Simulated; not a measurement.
# HSnReCa, r2SCAN: a self-consistent calculation at fixed positions

Program: an electronic-structure code (development build), plane waves with its own PAW datasets. The cell is a known structure type with other elements put in, then strained and with its atoms displaced. It was generated, and needn't be a real material.

## Input

Lengths are in Å, energies in eV and positions fractional. Keys for the starting density, mixing and convergence are left out.

```yaml
crystal:
  lattice:
    - [2.137088, 3.698594, 0.04005]
    - [-2.136376, 3.698182, 0.034778]
    - [0.005972, 0.048943, 4.833765]
  atoms:
    - { symbol: H, position: [0.695514, 0.655802, 0.990471] }
    - { symbol: Sn, position: [0.306524, 0.345169, 0.438759] }
    - { symbol: Re, position: [0.652948, 0.669189, 0.646373] }
    - { symbol: Ca, position: [0.003092, 0.968317, 0.987243] }
kpoints:
  mp_grid: { grid: [5, 5, 4], shift: [0.0, 0.5, 0.0] }
magnetization:
  spin_polarized: false
scf:
  occupations: { method: fermi_dirac }
  lower_state_search: "off"
hamiltonian:
  pseudopotentials: { kind: paw }
  xc: r2scan
basis:
  ecutwfc: 500
```

## Result

- Free energy: -18755.8094 eV per cell, -4688.9524 eV per atom (its zero depends on the PAW datasets)
- Energy extrapolated to zero smearing: -18755.7572 eV per cell
- Valence electrons: 40
- k-points at the start of the run: 51
- Spin: not polarised

Electrons near each atom are the smooth valence density's integral over a sphere (radii in Å: H 0.66, Sn 1.40, Re 1.40, Ca 1.40). The spheres may overlap, only waves up to 11 Å⁻¹ are summed, and the values aren't ionic charges.

| Atom | Electrons |
|---|---|
| H 1 | 0.73 |
| Sn 2 | 12.49 |
| Re 3 | 13.78 |
| Ca 4 | 8.51 |

Long-wave Fourier components of the smooth valence density, as its integral over the cell times exp(-iG·r), in electrons:

| h k l | d, Å | Re | Im |
|---|---|---|---|
| 0 0 1 | 4.833 | -8.95 | 5.97 |
| 1 0 0 | 3.700 | -2.79 | -0.15 |
| 0 1 0 | 3.700 | -4.30 | 2.77 |
| 1 1 0 | 3.698 | -3.99 | -0.63 |
| 1 1 1 | 2.966 | 19.8 | -1.97 |
| 1 0 1 | 2.956 | 2.43 | 1.30 |
| 0 1 1 | 2.949 | 3.28 | 2.52 |
| 0 1 -1 | 2.927 | 19.7 | 4.57 |
| 1 0 -1 | 2.921 | 18.6 | 5.70 |
| 1 1 -1 | 2.909 | 3.15 | -0.57 |
| 0 0 2 | 2.417 | 8.21 | -0.59 |
| 1 -1 0 | 2.137 | 14.9 | 0.90 |
| 2 1 0 | 2.135 | 14.8 | 2.73 |
| 1 2 0 | 2.135 | 14.9 | 1.81 |

This state isn't known to be the ground state.
